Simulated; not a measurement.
# I2O2Cl2InNSc3, r2SCAN: a self-consistent calculation at fixed positions

Program: an electronic-structure code (development build), plane waves with its own PAW datasets. The cell is a stack of two films. It was generated, and needn't be a real material.

## Input

Lengths are in Å, energies in eV and positions fractional. Keys for the starting density, mixing and convergence are left out.

```yaml
crystal:
  lattice:
    - [4.429157, -0.089669, 0.238846]
    - [-0.08396, 4.055437, -0.024177]
    - [0.68688, -0.074255, 11.931086]
  atoms:
    - { symbol: I, position: [0.083012, 0.234341, 0.196763] }
    - { symbol: I, position: [0.609601, 0.720488, 0.058467] }
    - { symbol: O, position: [0.10046, 0.730062, 0.112813] }
    - { symbol: O, position: [0.593301, 0.220507, 0.138729] }
    - { symbol: Cl, position: [0.099616, 0.740303, 0.321822] }
    - { symbol: Cl, position: [0.598595, 0.225532, 0.484316] }
    - { symbol: In, position: [0.453989, 0.824362, 0.671846] }
    - { symbol: "N", position: [0.940914, 0.33406, 0.884707] }
    - { symbol: Sc, position: [0.447783, 0.314538, 0.887421] }
    - { symbol: Sc, position: [0.940386, 0.830034, 0.885639] }
    - { symbol: Sc, position: [0.934481, 0.319185, 0.67046] }
kpoints:
  mp_grid: { grid: [4, 5, 2], shift: [0.0, 0.0, 0.0] }
magnetization:
  spin_polarized: false
scf:
  occupations: { method: fermi_dirac, width: 0.0108 }
  lower_state_search: "off"
hamiltonian:
  pseudopotentials: { kind: paw }
  xc: r2scan
basis:
  ecutwfc: 500
```

## Result

- Free energy: -30774.3032 eV per cell, -2797.6639 eV per atom (its zero depends on the PAW datasets)
- Energy extrapolated to zero smearing: -30774.3021 eV per cell
- Valence electrons: 111
- k-points at the start of the run: 22
- Spin: not polarised

Electrons near each atom are the smooth valence density's integral over a sphere (radii in Å: I 1.40, O 0.95, Cl 1.28, In 1.40, N 1.02, Sc 1.40). The spheres may overlap, only waves up to 11 Å⁻¹ are summed, and the values aren't ionic charges.

| Atom | Electrons |
|---|---|
| I 1 | 15.00 |
| I 2 | 15.34 |
| O 3 | 5.65 |
| O 4 | 5.62 |
| Cl 5 | 6.27 |
| Cl 6 | 6.15 |
| In 7 | 11.54 |
| N 8 | 4.97 |
| Sc 9 | 9.73 |
| Sc 10 | 10.24 |
| Sc 11 | 9.38 |

Long-wave Fourier components of the smooth valence density, as its integral over the cell times exp(-iG·r), in electrons:

| h k l | d, Å | Re | Im |
|---|---|---|---|
| 0 0 1 | 11.876 | 27.8 | 0.88 |
| 0 0 2 | 5.938 | -6.47 | -17.8 |
| 1 0 0 | 4.405 | 2.72 | 4.16 |
| 1 0 1 | 4.288 | -5.96 | -3.94 |
| 0 1 0 | 4.053 | -0.75 | -2.39 |
| 1 0 -1 | 3.989 | 7.42 | 12.7 |
| 0 0 3 | 3.959 | -5.25 | 3.06 |
| 0 1 -1 | 3.846 | -1.10 | 7.24 |
| 0 1 1 | 3.825 | -6.18 | 6.30 |
| 1 0 2 | 3.742 | -16.6 | 20.7 |
| 1 0 -2 | 3.364 | -17.5 | 5.78 |
| 0 1 -2 | 3.361 | -5.16 | 12.0 |
| 0 1 2 | 3.334 | -0.04 | 8.74 |
| 1 0 3 | 3.122 | -0.35 | 16.9 |

This state isn't known to be the ground state.
